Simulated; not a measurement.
# C3H4, r2SCAN: a self-consistent calculation at fixed positions

Program: an electronic-structure code (development build), plane waves with its own PAW datasets. The system is an isolated atom, molecule or cluster in a periodic box.

## Input

Lengths are in Å, energies in eV and positions fractional. Keys for the starting density, mixing and convergence are left out.

```yaml
crystal:
  lattice:
    - [10.249301, 0.0, 0.0]
    - [0.0, 10.389784, 0.0]
    - [0.0, 0.0, 12.880804]
  atoms:
    - { symbol: C, position: [0.483814526, 0.54741587, 0.582504242] }
    - { symbol: C, position: [0.496422506, 0.530743133, 0.490234828] }
    - { symbol: C, position: [0.517069289, 0.507984859, 0.373430596] }
    - { symbol: H, position: [0.474745613, 0.563800534, 0.662923421] }
    - { symbol: H, position: [0.562277435, 0.417892924, 0.363593816] }
    - { symbol: H, position: [0.423620829, 0.509092861, 0.337076579] }
    - { symbol: H, position: [0.576379171, 0.582107076, 0.344126067] }
kpoints:
  mp_grid: { grid: [1, 1, 1], shift: [0.0, 0.0, 0.0] }
magnetization:
  spin_polarized: false
scf:
  occupations: { method: fermi_dirac }
  lower_state_search: "off"
hamiltonian:
  pseudopotentials: { kind: paw }
  xc: r2scan
basis:
  ecutwfc: 500
```

## Result

- Free energy: -817.0183 eV per cell, -116.7169 eV per atom (its zero depends on the PAW datasets)
- Energy extrapolated to zero smearing: -817.0183 eV per cell
- Valence electrons: 16
- k-points at the start of the run: 1
- Spin: not polarised

Electrons near each atom are the smooth valence density's integral over a sphere (radii in Å: C 1.06, H 0.66). The spheres may overlap, only waves up to 11 Å⁻¹ are summed, and the values aren't ionic charges.

| Atom | Electrons |
|---|---|
| C 1 | 4.53 |
| C 2 | 4.48 |
| C 3 | 4.69 |
| H 4 | 0.87 |
| H 5 | 0.92 |
| H 6 | 0.90 |
| H 7 | 0.92 |

Long-wave Fourier components of the smooth valence density, as its integral over the cell times exp(-iG·r), in electrons:

| h k l | d, Å | Re | Im |
|---|---|---|---|
| 0 0 1 | 12.881 | -12.3 | -2.54 |
| 0 1 0 | 10.390 | -14.7 | 2.48 |
| 1 0 0 | 10.249 | -14.9 | 0.13 |
| 0 1 1 | 8.087 | 10.7 | 0.41 |
| 0 1 -1 | 8.087 | 11.9 | -4.41 |
| 1 0 1 | 8.020 | 12.3 | 2.24 |
| 1 0 -1 | 8.020 | 10.7 | -2.27 |
| 1 1 0 | 7.296 | 13.9 | -2.40 |
| 1 -1 0 | 7.296 | 13.6 | 2.25 |
| 0 0 2 | 6.440 | 4.23 | 2.47 |
| 1 1 1 | 6.349 | -10.9 | -0.16 |
| 1 1 -1 | 6.349 | -10.6 | 3.90 |
| 1 -1 1 | 6.349 | -11.7 | -4.16 |
| 1 -1 -1 | 6.349 | -9.22 | 0.38 |

This state isn't known to be the ground state.
